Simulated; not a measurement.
# Ba6Zn5O4, a composed functional: a self-consistent calculation at fixed positions

Program: an electronic-structure code (development build), plane waves with its own PAW datasets. The system is an isolated atom, molecule or cluster in a periodic box.

## Input

Lengths are in Å, energies in eV and positions fractional. Keys for the starting density, mixing and convergence are left out.

```yaml
crystal:
  lattice:
    - [14.886275, 0.0, 0.0]
    - [0.0, 14.886275, 0.0]
    - [0.0, 0.0, 14.886275]
  atoms:
    - { symbol: Ba, position: [0.569968376, 0.274935233, 0.575407503] }
    - { symbol: Ba, position: [0.559972893, 0.5, 0.273782017] }
    - { symbol: Zn, position: [0.599954822, 0.326873256, 0.349189519] }
    - { symbol: Ba, position: [0.559972893, 0.5, 0.726217983] }
    - { symbol: Ba, position: [0.370058731, 0.378811279, 0.424592497] }
    - { symbol: Ba, position: [0.370058731, 0.621188721, 0.575407503] }
    - { symbol: Zn, position: [0.5, 0.5, 0.5] }
    - { symbol: Zn, position: [0.400045178, 0.326873256, 0.650810481] }
    - { symbol: O, position: [0.426033432, 0.565788163, 0.417068487] }
    - { symbol: O, position: [0.579963858, 0.576175767, 0.567878968] }
    - { symbol: O, position: [0.426033432, 0.434211837, 0.582963183] }
    - { symbol: O, position: [0.579963858, 0.423824233, 0.432148178] }
    - { symbol: Zn, position: [0.400045178, 0.673126744, 0.349189519] }
    - { symbol: Ba, position: [0.569968376, 0.725064767, 0.424592497] }
    - { symbol: Zn, position: [0.599954822, 0.673126744, 0.650810481] }
kpoints:
  mp_grid: { grid: [1, 1, 1], shift: [0.0, 0.0, 0.0] }
magnetization:
  spin_polarized: false
scf:
  occupations: { method: fermi_dirac }
  lower_state_search: "off"
hamiltonian:
  pseudopotentials: { kind: paw }
  xc:
    exchange: { pbe: { weight: 1.0, kappa: 1.147, mu: 0.2534 } }
    correlation: { pbe: { weight: 1.0, beta: 0.0581 } }
basis:
  ecutwfc: 420
```

## Result

- Free energy: -54947.2983 eV per cell, -3663.1532 eV per atom (its zero depends on the PAW datasets)
- Energy extrapolated to zero smearing: -54947.0461 eV per cell
- Valence electrons: 144
- k-points at the start of the run: 1
- Spin: not polarised

Electrons near each atom are the smooth valence density's integral over a sphere (radii in Å: Ba 1.40, Zn 1.40, O 0.95). The spheres may overlap, only waves up to 11 Å⁻¹ are summed, and the values aren't ionic charges.

| Atom | Electrons |
|---|---|
| Ba 1 | 7.35 |
| Ba 2 | 7.36 |
| Zn 3 | 11.31 |
| Ba 4 | 7.36 |
| Ba 5 | 7.36 |
| Ba 6 | 7.36 |
| Zn 7 | 12.30 |
| Zn 8 | 11.31 |
| O 9 | 5.67 |
| O 10 | 5.64 |
| O 11 | 5.67 |
| O 12 | 5.64 |
| Zn 13 | 11.31 |
| Ba 14 | 7.35 |
| Zn 15 | 11.31 |

Long-wave Fourier components of the smooth valence density, as its integral over the cell times exp(-iG·r), in electrons:

| h k l | d, Å | Re | Im |
|---|---|---|---|
| 0 0 1 | 14.886 | -96.8 | 0.00 |
| 0 1 0 | 14.886 | -90.5 | 0.00 |
| 1 0 0 | 14.886 | -119 | 1.58 |
| 0 1 1 | 10.526 | 62.6 | 0.00 |
| 0 1 -1 | 10.526 | 57.4 | 0.00 |
| 1 0 1 | 10.526 | 79.9 | 3.16 |
| 1 0 -1 | 10.526 | 79.9 | 3.17 |
| 1 1 0 | 10.526 | 75.8 | 1.30 |
| 1 -1 0 | 10.526 | 75.8 | 1.30 |
| 1 1 1 | 8.595 | -53.4 | -20.2 |
| 1 1 -1 | 8.595 | -46.9 | 9.64 |
| 1 -1 1 | 8.595 | -46.9 | 9.65 |
| 1 -1 -1 | 8.595 | -53.4 | -20.2 |
| 0 0 2 | 7.443 | 13.3 | 0.00 |

This state isn't known to be the ground state.
